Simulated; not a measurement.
# Ca2Pd6O8, r2SCAN +U: a self-consistent calculation at fixed positions

Program: an electronic-structure code (development build), plane waves with its own PAW datasets. The cell is a slab in vacuum. It was generated, and needn't be a real material.

## Input

Lengths are in Å, energies in eV and positions fractional. Keys for the starting density, mixing and convergence are left out.

```yaml
crystal:
  lattice:
    - [5.874055, 0.0, 0.0]
    - [0.013111, -5.594617, 0.0]
    - [0.0, 0.0, 21.50633599]
  atoms:
    - { symbol: Ca, position: [0.008538, 0.980782, 0.40335658] }
    - { symbol: Ca, position: [0.521929, 0.508665, 0.52983147] }
    - { symbol: Pd, position: [0.236967, 0.480599, 0.39523236], spin: 1.0 }
    - { symbol: Pd, position: [0.497167, 0.998155, 0.59031247], spin: 1.0 }
    - { symbol: Pd, position: [0.759145, 0.452238, 0.39817368], spin: -1.0 }
    - { symbol: Pd, position: [0.478343, 0.000388, 0.47095332], spin: -1.0 }
    - { symbol: Pd, position: [0.992988, 0.764198, 0.53845761], spin: -1.0 }
    - { symbol: Pd, position: [0.987642, 0.270949, 0.53147591], spin: -1.0 }
    - { symbol: O, position: [0.28315, 0.261216, 0.45699453] }
    - { symbol: O, position: [0.228072, 0.769389, 0.60165901] }
    - { symbol: O, position: [0.754712, 0.20102, 0.59562477] }
    - { symbol: O, position: [0.739538, 0.744254, 0.45455883] }
    - { symbol: O, position: [0.754364, 0.725881, 0.60476764] }
    - { symbol: O, position: [0.742106, 0.233907, 0.46259339] }
    - { symbol: O, position: [0.257032, 0.770564, 0.46526941] }
    - { symbol: O, position: [0.24276, 0.229323, 0.59562108] }
kpoints:
  mp_grid: { grid: [3, 3, 1], shift: [0.0, 0.5, 0.0] }
magnetization:
  spin_polarized: true
scf:
  occupations: { method: methfessel_paxton, width: 0.0257 }
hamiltonian:
  pseudopotentials: { kind: paw }
  xc: r2scan
  hubbard: { sites: [{ species: Pd, l: d, u_eff: 3.95 }], projectors: atomic }
efield:
  axis: 3
  dipole_correction: true
basis:
  ecutwfc: 500
```

## Result

- Free energy: -50086.4363 eV per cell, -3130.4023 eV per atom (its zero depends on the PAW datasets)
- Energy extrapolated to zero smearing: -50086.4363 eV per cell
- Valence electrons: 176
- k-points at the start of the run: 5
- Spin: collinear
- Total spin moment of the cell: about 2.0 μB

Electrons near each atom are the smooth valence density's integral over a sphere (radii in Å: Ca 1.40, Pd 1.40, O 0.95). The spheres may overlap, only waves up to 11 Å⁻¹ are summed, and the values aren't ionic charges. The spin moments are the program's own, from other spheres that don't overlap.

| Atom | Electrons | Spin moment, μB |
|---|---|---|
| Ca 1 | 8.51 | -0.01 |
| Ca 2 | 8.50 | -0.01 |
| Pd 3 | 17.56 | 0.26 |
| Pd 4 | 17.67 | 0.23 |
| Pd 5 | 17.58 | -0.37 |
| Pd 6 | 18.09 | 0.06 |
| Pd 7 | 17.44 | 0.19 |
| Pd 8 | 17.44 | 0.15 |
| O 9 | 5.79 | 0.08 |
| O 10 | 5.48 | 0.47 |
| O 11 | 5.55 | 0.41 |
| O 12 | 5.64 | -0.11 |
| O 13 | 5.48 | 0.22 |
| O 14 | 5.77 | -0.10 |
| O 15 | 5.73 | 0.05 |
| O 16 | 5.48 | 0.45 |

Long-wave Fourier components of the smooth valence density, as its integral over the cell times exp(-iG·r), in electrons:

| h k l | d, Å | Re | Im |
|---|---|---|---|
| 0 0 1 | 21.506 | -156 | -3.04 |
| 0 0 2 | 10.753 | 104 | 3.51 |
| 0 0 3 | 7.169 | -40.7 | -0.81 |
| 1 0 0 | 5.874 | 1.71 | 0.39 |
| 1 0 1 | 5.667 | -2.98 | -5.19 |
| 1 0 -1 | 5.667 | -0.42 | 4.15 |
| 0 1 0 | 5.595 | 2.55 | -4.77 |
| 0 1 1 | 5.414 | -9.38 | 23.1 |
| 0 1 -1 | 5.414 | 0.37 | -14.9 |
| 0 0 4 | 5.377 | -11.3 | -3.44 |
| 1 0 2 | 5.155 | 3.75 | 5.97 |
| 1 0 -2 | 5.155 | -0.24 | -4.39 |
| 0 1 2 | 4.963 | 16.4 | -30.8 |
| 0 1 -2 | 4.963 | 1.62 | 26.2 |

This state isn't known to be the ground state.
